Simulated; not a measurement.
# NaO2Rh, r2SCAN with spin-orbit coupling: a self-consistent calculation at fixed positions

Program: an electronic-structure code (development build), plane waves with its own PAW datasets. The cell is strained, with displaced atoms. It was generated, and needn't be a real material.

## Input

Lengths are in Å, energies in eV and positions fractional. Keys for the starting density, mixing and convergence are left out.

```yaml
crystal:
  lattice:
    - [3.112974, 0.08978, -0.133333]
    - [-1.478735, 2.517567, 0.140449]
    - [-0.274659, -1.565922, 5.202217]
  atoms:
    - { symbol: Na, position: [0.982577, 0.98143, 0.999585] }
    - { symbol: O, position: [0.226072, 0.453042, 0.693818] }
    - { symbol: O, position: [0.779813, 0.52791, 0.294486] }
    - { symbol: Rh, position: [0.502663, 0.004818, 0.500073] }
kpoints:
  mp_grid: { grid: [7, 7, 4], shift: [0.0, 0.0, 0.0] }
magnetization:
  noncollinear: true
  spin_orbit: true
scf:
  occupations: { method: fermi_dirac }
hamiltonian:
  pseudopotentials: { kind: paw_fr }
  xc: r2scan
basis:
  ecutwfc: 500
```

## Result

- Free energy: -9033.8987 eV per cell, -2258.4747 eV per atom (its zero depends on the PAW datasets)
- Energy extrapolated to zero smearing: -9033.8986 eV per cell
- Valence electrons: 38
- k-points at the start of the run: 99
- Spin: spinor wavefunctions, with every site's spin moment under 0.01 μB

Electrons near each atom are the smooth valence density's integral over a sphere (radii in Å: Na 1.40, O 0.95, Rh 1.40). The spheres may overlap, only waves up to 11 Å⁻¹ are summed, and the values aren't ionic charges.

| Atom | Electrons |
|---|---|
| Na 1 | 8.55 |
| O 2 | 5.76 |
| O 3 | 5.75 |
| Rh 4 | 16.82 |

Long-wave Fourier components of the smooth valence density, as the integral over the cell of the density times exp(-iG·r), in electrons:

| h k l | d, Å | Re | Im |
|---|---|---|---|
| 0 0 1 | 5.230 | -9.79 | -0.11 |
| 1 0 0 | 2.667 | -1.95 | 0.84 |
| 0 0 2 | 2.615 | 9.02 | -0.46 |
| 1 0 -1 | 2.613 | 7.62 | 0.97 |
| 1 -1 0 | 2.589 | -2.50 | -0.21 |
| 0 1 -1 | 2.499 | -2.27 | 0.97 |
| 0 1 0 | 2.474 | 7.42 | -0.01 |
| 1 -1 1 | 2.379 | 7.25 | 0.39 |
| 1 -1 -1 | 2.265 | 20.3 | -0.69 |
| 1 0 1 | 2.193 | 19.3 | 0.61 |
| 1 0 -2 | 2.106 | 1.01 | 0.43 |
| 0 1 -2 | 2.085 | 18.5 | 0.33 |
| 0 1 1 | 2.042 | 1.62 | 1.17 |
| 1 -1 2 | 1.899 | 1.90 | -0.10 |

This state isn't known to be the ground state.
